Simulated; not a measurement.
# RbCdN3O6, r2SCAN: a self-consistent calculation at fixed positions

Program: an electronic-structure code (development build), plane waves with its own PAW datasets. The cell is disordered. It was generated, and needn't be a real material.

## Input

Lengths are in Å, energies in eV and positions fractional. Keys for the starting density, mixing and convergence are left out.

```yaml
crystal:
  lattice:
    - [6.55113, 1.240764, -0.215002]
    - [-0.743219, 5.313772, 0.083716]
    - [0.744283, -0.685356, 4.913195]
  atoms:
    - { symbol: Rb, position: [0.578018, 0.03761, 0.273386] }
    - { symbol: Cd, position: [0.950377, 0.61152, 0.826013] }
    - { symbol: "N", position: [0.004764, 0.905885, 0.457909] }
    - { symbol: "N", position: [0.135101, 0.249977, 0.482443] }
    - { symbol: "N", position: [0.200096, 0.151256, 0.888328] }
    - { symbol: O, position: [0.593157, 0.633895, 0.667052] }
    - { symbol: O, position: [0.862919, 0.56829, 0.328328] }
    - { symbol: O, position: [0.90247, 0.13679, 0.814687] }
    - { symbol: O, position: [0.330387, 0.53444, 0.51665] }
    - { symbol: O, position: [0.307745, 0.760056, 0.868347] }
    - { symbol: O, position: [0.317663, 0.494806, 0.114878] }
kpoints:
  mp_grid: { grid: [3, 4, 4], shift: [0.5, 0.0, 0.0] }
magnetization:
  spin_polarized: false
scf:
  occupations: { method: fermi_dirac, width: 0.0476 }
  lower_state_search: "off"
hamiltonian:
  pseudopotentials: { kind: paw }
  xc: r2scan
basis:
  ecutwfc: 500
```

## Result

- Free energy: -16076.0233 eV per cell, -1461.4567 eV per atom (its zero depends on the PAW datasets)
- Energy extrapolated to zero smearing: -16075.9912 eV per cell
- Valence electrons: 80
- k-points at the start of the run: 26
- Spin: not polarised

Electrons near each atom are the smooth valence density's integral over a sphere (radii in Å: Rb 1.40, Cd 1.40, N 1.02, O 0.95). The spheres may overlap, only waves up to 11 Å⁻¹ are summed, and the values aren't ionic charges.

| Atom | Electrons |
|---|---|
| Rb 1 | 7.44 |
| Cd 2 | 18.31 |
| N 3 | 4.12 |
| N 4 | 4.11 |
| N 5 | 4.04 |
| O 6 | 5.20 |
| O 7 | 5.27 |
| O 8 | 5.27 |
| O 9 | 5.16 |
| O 10 | 5.21 |
| O 11 | 5.18 |

Long-wave Fourier components of the smooth valence density, as its integral over the cell times exp(-iG·r), in electrons:

| h k l | d, Å | Re | Im |
|---|---|---|---|
| 1 0 0 | 6.632 | 16.1 | -3.43 |
| 0 1 0 | 5.303 | -15.9 | 12.7 |
| 0 0 1 | 4.943 | 0.90 | 15.3 |
| 1 1 0 | 4.271 | -10.1 | 4.16 |
| 1 0 1 | 4.160 | 3.59 | 12.5 |
| 1 -1 0 | 4.024 | -1.28 | -0.63 |
| 0 1 -1 | 3.911 | 8.49 | 9.98 |
| 1 0 -1 | 3.792 | 4.40 | -16.3 |
| 1 -1 1 | 3.416 | -5.17 | -3.97 |
| 0 1 1 | 3.379 | -10.1 | -5.40 |
| 1 1 -1 | 3.324 | -10.0 | 1.14 |
| 2 0 0 | 3.316 | 8.24 | 13.7 |
| 1 1 1 | 3.147 | 4.35 | 2.12 |
| 2 1 0 | 2.892 | -9.01 | -8.39 |

This state isn't known to be the ground state.
